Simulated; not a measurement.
# Al3Pr, PBE: a self-consistent calculation at fixed positions

Program: an electronic-structure code (development build), plane waves with its own PAW datasets. The cell is a known structure type with other elements put in, then strained and with its atoms displaced. It was generated, and needn't be a real material.

## Input

Lengths are in Å, energies in eV and positions fractional. Keys for the starting density, mixing and convergence are left out.

```yaml
crystal:
  lattice:
    - [3.9402, 0.044334, 0.040768]
    - [0.044334, 3.762092, 0.02678]
    - [0.040768, 0.02678, 3.881432]
  atoms:
    - { symbol: Al, position: [0.995109, 0.517941, 0.450236] }
    - { symbol: Al, position: [0.42042, 0.994363, 0.48374] }
    - { symbol: Al, position: [0.511697, 0.461943, 0.05285] }
    - { symbol: Pr, position: [0.994233, 0.002796, 0.982646] }
kpoints:
  mp_grid: { grid: [5, 5, 5], shift: [0.0, 0.5, 0.0] }
magnetization:
  spin_polarized: false
scf:
  occupations: { method: fermi_dirac }
  lower_state_search: "off"
hamiltonian:
  pseudopotentials: { kind: paw }
  xc: pbe
basis:
  ecutwfc: 420
```

## Result

- Free energy: -8544.4474 eV per cell, -2136.1118 eV per atom (its zero depends on the PAW datasets)
- Energy extrapolated to zero smearing: -8544.3173 eV per cell
- Valence electrons: 22
- k-points at the start of the run: 63
- Spin: not polarised

Electrons near each atom are the smooth valence density's integral over a sphere (radii in Å: Al 1.40, Pr 1.40). The spheres may overlap, only waves up to 11 Å⁻¹ are summed, and the values aren't ionic charges.

| Atom | Electrons |
|---|---|
| Al 1 | 2.83 |
| Al 2 | 2.80 |
| Al 3 | 2.77 |
| Pr 4 | 11.23 |

Long-wave Fourier components of the smooth valence density, as its integral over the cell times exp(-iG·r), in electrons:

| h k l | d, Å | Re | Im |
|---|---|---|---|
| 1 0 0 | 3.939 | 6.83 | -0.21 |
| 0 0 1 | 3.881 | 6.53 | -0.09 |
| 0 1 0 | 3.761 | 6.46 | -0.25 |
| 1 0 1 | 2.793 | 4.47 | 0.98 |
| 1 1 0 | 2.752 | 4.50 | -0.02 |
| 1 0 -1 | 2.736 | 4.39 | -0.15 |
| 0 1 1 | 2.719 | 4.34 | 0.47 |
| 1 -1 0 | 2.690 | 4.30 | -0.10 |
| 0 1 -1 | 2.683 | 4.27 | -0.88 |
| 1 1 1 | 2.271 | 3.15 | 0.42 |
| 1 1 -1 | 2.219 | 2.88 | -0.30 |
| 1 -1 1 | 2.215 | 2.82 | 0.50 |
| 1 -1 -1 | 2.206 | 2.83 | -0.19 |
| 2 0 0 | 1.969 | 1.75 | 0.02 |

This state isn't known to be the ground state.
